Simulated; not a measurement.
# Pd2ErIn, PBE: a self-consistent calculation at fixed positions

Program: an electronic-structure code (development build), plane waves with its own PAW datasets. The cell is a known structure type with other elements put in, at an estimated volume. It was generated, and needn't be a real material.

## Input

Lengths are in Å, energies in eV and positions fractional. Keys for the starting density, mixing and convergence are left out.

```yaml
crystal:
  lattice:
    - [0.0, 3.341949, 3.341949]
    - [3.341949, 0.0, 3.341949]
    - [3.341949, 3.341949, 0.0]
  atoms:
    - { symbol: Pd, position: [0.25, 0.25, 0.25] }
    - { symbol: Pd, position: [0.75, 0.75, 0.75] }
    - { symbol: Er, position: [0.0, 0.0, 0.0] }
    - { symbol: In, position: [0.5, 0.5, 0.5] }
kpoints:
  mp_grid: { grid: [5, 5, 5], shift: [0.0, 0.0, 0.0] }
magnetization:
  spin_polarized: false
scf:
  occupations: { method: fermi_dirac }
  lower_state_search: "off"
hamiltonian:
  pseudopotentials: { kind: paw }
  xc: pbe
basis:
  ecutwfc: 420
```

## Result

- Free energy: -31632.4705 eV per cell, -7908.1176 eV per atom (its zero depends on the PAW datasets)
- Energy extrapolated to zero smearing: -31632.1634 eV per cell
- Valence electrons: 71
- k-points at the start of the run: 10
- Spin: not polarised

Electrons near each atom are the smooth valence density's integral over a sphere (radii in Å: Pd 1.40, Er 1.40, In 1.40). The spheres may overlap, only waves up to 11 Å⁻¹ are summed, and the values aren't ionic charges.

| Atom | Electrons |
|---|---|
| Pd 1 | 17.33 |
| Pd 2 | 17.33 |
| Er 3 | 20.14 |
| In 4 | 11.56 |

Long-wave Fourier components of the smooth valence density, as its integral over the cell times exp(-iG·r), in electrons:

| h k l | d, Å | Re | Im |
|---|---|---|---|
| 0 0 1 | 3.859 | 7.60 | 0.00 |
| 0 1 0 | 3.859 | 7.60 | 0.00 |
| 1 0 0 | 3.859 | 7.60 | 0.00 |
| 1 1 1 | 3.859 | 7.60 | 0.00 |
| 0 1 1 | 3.342 | -1.48 | 0.00 |
| 1 0 1 | 3.342 | -1.48 | 0.00 |
| 1 1 0 | 3.342 | -1.48 | 0.00 |
| 0 1 -1 | 2.363 | 36.5 | 0.00 |
| 1 0 -1 | 2.363 | 36.5 | 0.00 |
| 1 1 2 | 2.363 | 36.5 | 0.00 |
| 1 2 1 | 2.363 | 36.5 | 0.00 |
| 1 -1 0 | 2.363 | 36.5 | 0.00 |
| 2 1 1 | 2.363 | 36.5 | 0.00 |
| 0 1 2 | 2.015 | 5.56 | 0.00 |

This state isn't known to be the ground state.
